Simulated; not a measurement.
# CdAs2S6K2, LDA with spin-orbit coupling: a self-consistent calculation at fixed positions

Program: an electronic-structure code (development build), plane waves with its own PAW datasets. The cell is a known structure type with other elements put in, then strained and with its atoms displaced. It was generated, and needn't be a real material.

## Input

Lengths are in Å, energies in eV and positions fractional. Keys for the starting density, mixing and convergence are left out.

```yaml
crystal:
  lattice:
    - [3.443732, 5.949237, 0.003778]
    - [-3.466225, 5.962223, -0.000464]
    - [0.004549, 0.002052, 7.402865]
  atoms:
    - { symbol: Cd, position: [0.97343, 0.991694, 0.022742] }
    - { symbol: As, position: [0.347565, 0.347685, 0.044788] }
    - { symbol: As, position: [0.676139, 0.687365, 0.923589] }
    - { symbol: S, position: [0.112083, 0.188144, 0.215789] }
    - { symbol: S, position: [0.724035, 0.08042, 0.219694] }
    - { symbol: S, position: [0.206522, 0.660168, 0.23907] }
    - { symbol: S, position: [0.864015, 0.827328, 0.763699] }
    - { symbol: S, position: [0.338906, 0.903525, 0.737494] }
    - { symbol: S, position: [0.788377, 0.388438, 0.789418] }
    - { symbol: K, position: [0.338914, 0.302879, 0.605445] }
    - { symbol: K, position: [0.690987, 0.687936, 0.417224] }
kpoints:
  mp_grid: { grid: [3, 3, 3], shift: [0.0, 0.5, 0.5] }
magnetization:
  noncollinear: true
  spin_orbit: true
scf:
  occupations: { method: fermi_dirac }
hamiltonian:
  pseudopotentials: { kind: paw_fr }
  xc: lda
total_charge: 1
basis:
  ecutwfc: 420
```

## Result

- Free energy: -25883.1777 eV per cell, -2353.0162 eV per atom (its zero depends on the PAW datasets)
- Energy extrapolated to zero smearing: -25883.0025 eV per cell
- Valence electrons: 103
- k-points at the start of the run: 14
- Spin: spinor wavefunctions, with every site's spin moment under 0.01 μB

Electrons near each atom are the smooth valence density's integral over a sphere (radii in Å: Cd 1.40, As 1.40, S 1.32, K 1.40). The spheres may overlap, only waves up to 11 Å⁻¹ are summed, and the values aren't ionic charges.

| Atom | Electrons |
|---|---|
| Cd 1 | 19.09 |
| As 2 | 13.60 |
| As 3 | 14.19 |
| S 4 | 4.98 |
| S 5 | 5.31 |
| S 6 | 5.08 |
| S 7 | 5.17 |
| S 8 | 5.00 |
| S 9 | 5.30 |
| K 10 | 7.81 |
| K 11 | 7.81 |

Long-wave Fourier components of the smooth valence density, as its integral over the cell times exp(-iG·r), in electrons:

| h k l | d, Å | Re | Im |
|---|---|---|---|
| 0 0 1 | 7.403 | 34.4 | 0.89 |
| 0 1 0 | 5.987 | 5.90 | 3.43 |
| 1 0 0 | 5.967 | 3.36 | 5.85 |
| 1 1 0 | 5.956 | -1.82 | 5.76 |
| 0 1 -1 | 4.657 | 16.0 | 2.66 |
| 0 1 1 | 4.653 | 2.71 | -3.92 |
| 1 0 1 | 4.649 | 3.67 | -2.59 |
| 1 0 -1 | 4.643 | 17.7 | 9.38 |
| 1 1 1 | 4.642 | 22.4 | -1.32 |
| 1 1 -1 | 4.639 | 3.33 | 13.6 |
| 0 0 2 | 3.701 | 15.1 | -3.24 |
| 1 -1 0 | 3.455 | 42.4 | 2.12 |
| 1 2 0 | 3.448 | 36.9 | -1.23 |
| 2 1 0 | 3.437 | 39.2 | -0.88 |

This state isn't known to be the ground state.
